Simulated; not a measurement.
# Se2TlFe2, HSE06: a self-consistent calculation at fixed positions

Program: an electronic-structure code (development build), plane waves with its own PAW datasets. The cell is a known structure type with other elements put in, at an estimated volume. It was generated, and needn't be a real material.

## Input

Lengths are in Å, energies in eV and positions fractional. Keys for the starting density, mixing and convergence are left out.

```yaml
crystal:
  lattice:
    - [0.0, 3.896447, 0.0]
    - [3.896447, 0.0, 0.0]
    - [1.948223, 1.948223, -6.72107]
  atoms:
    - { symbol: Se, position: [0.36, 0.36, 0.28] }
    - { symbol: Se, position: [0.64, 0.64, 0.72] }
    - { symbol: Tl, position: [0.0, 0.0, 0.0] }
    - { symbol: Fe, position: [0.75, 0.25, 0.5], spin: 4.0 }
    - { symbol: Fe, position: [0.25, 0.75, 0.5], spin: 4.0 }
kpoints:
  mp_grid: { grid: [5, 5, 3], shift: [0, 0, 0] }
magnetization:
  spin_polarized: true
scf:
  occupations: { method: gaussian, width: 0.0442 }
hamiltonian:
  pseudopotentials: { kind: paw }
  xc: hse06
basis:
  ecutwfc: 420
```

## Result

- Free energy: -31348.6920 eV per cell, -6269.7384 eV per atom (its zero depends on the PAW datasets)
- Energy extrapolated to zero smearing: -31348.6920 eV per cell
- Valence electrons: 77
- k-points at the start of the run: 24
- Spin: collinear
- Total spin moment of the cell: about 7.0 μB

Electrons near each atom are the smooth valence density's integral over a sphere (radii in Å: Se 1.40, Tl 1.40, Fe 1.40). The spheres may overlap, only waves up to 11 Å⁻¹ are summed, and the values aren't ionic charges. The spin moments are the program's own, from other spheres that don't overlap.

| Atom | Electrons | Spin moment, μB |
|---|---|---|
| Se 1 | 15.29 | 0.10 |
| Se 2 | 15.29 | 0.10 |
| Tl 3 | 11.15 | 0.03 |
| Fe 4 | 15.60 | 3.20 |
| Fe 5 | 15.60 | 3.20 |

Long-wave Fourier components of the smooth valence density, as its integral over the cell times exp(-iG·r), in electrons:

| h k l | d, Å | Re | Im |
|---|---|---|---|
| 0 0 1 | 6.721 | -23.8 | 0.00 |
| 0 1 0 | 3.742 | -7.34 | 0.00 |
| 0 1 1 | 3.742 | -7.34 | 0.00 |
| 1 0 0 | 3.742 | -7.34 | 0.00 |
| 1 0 1 | 3.742 | -7.34 | 0.00 |
| 0 0 2 | 3.361 | 10.1 | 0.00 |
| 0 1 2 | 2.940 | 25.7 | 0.00 |
| 0 1 -1 | 2.940 | 25.7 | 0.00 |
| 1 0 2 | 2.940 | 25.7 | 0.00 |
| 1 0 -1 | 2.940 | 25.7 | 0.00 |
| 1 1 1 | 2.755 | 5.16 | 0.00 |
| 1 -1 0 | 2.755 | 5.16 | 0.00 |
| 1 1 0 | 2.549 | 22.7 | 0.00 |
| 1 1 2 | 2.549 | 22.7 | 0.00 |

This state isn't known to be the ground state.
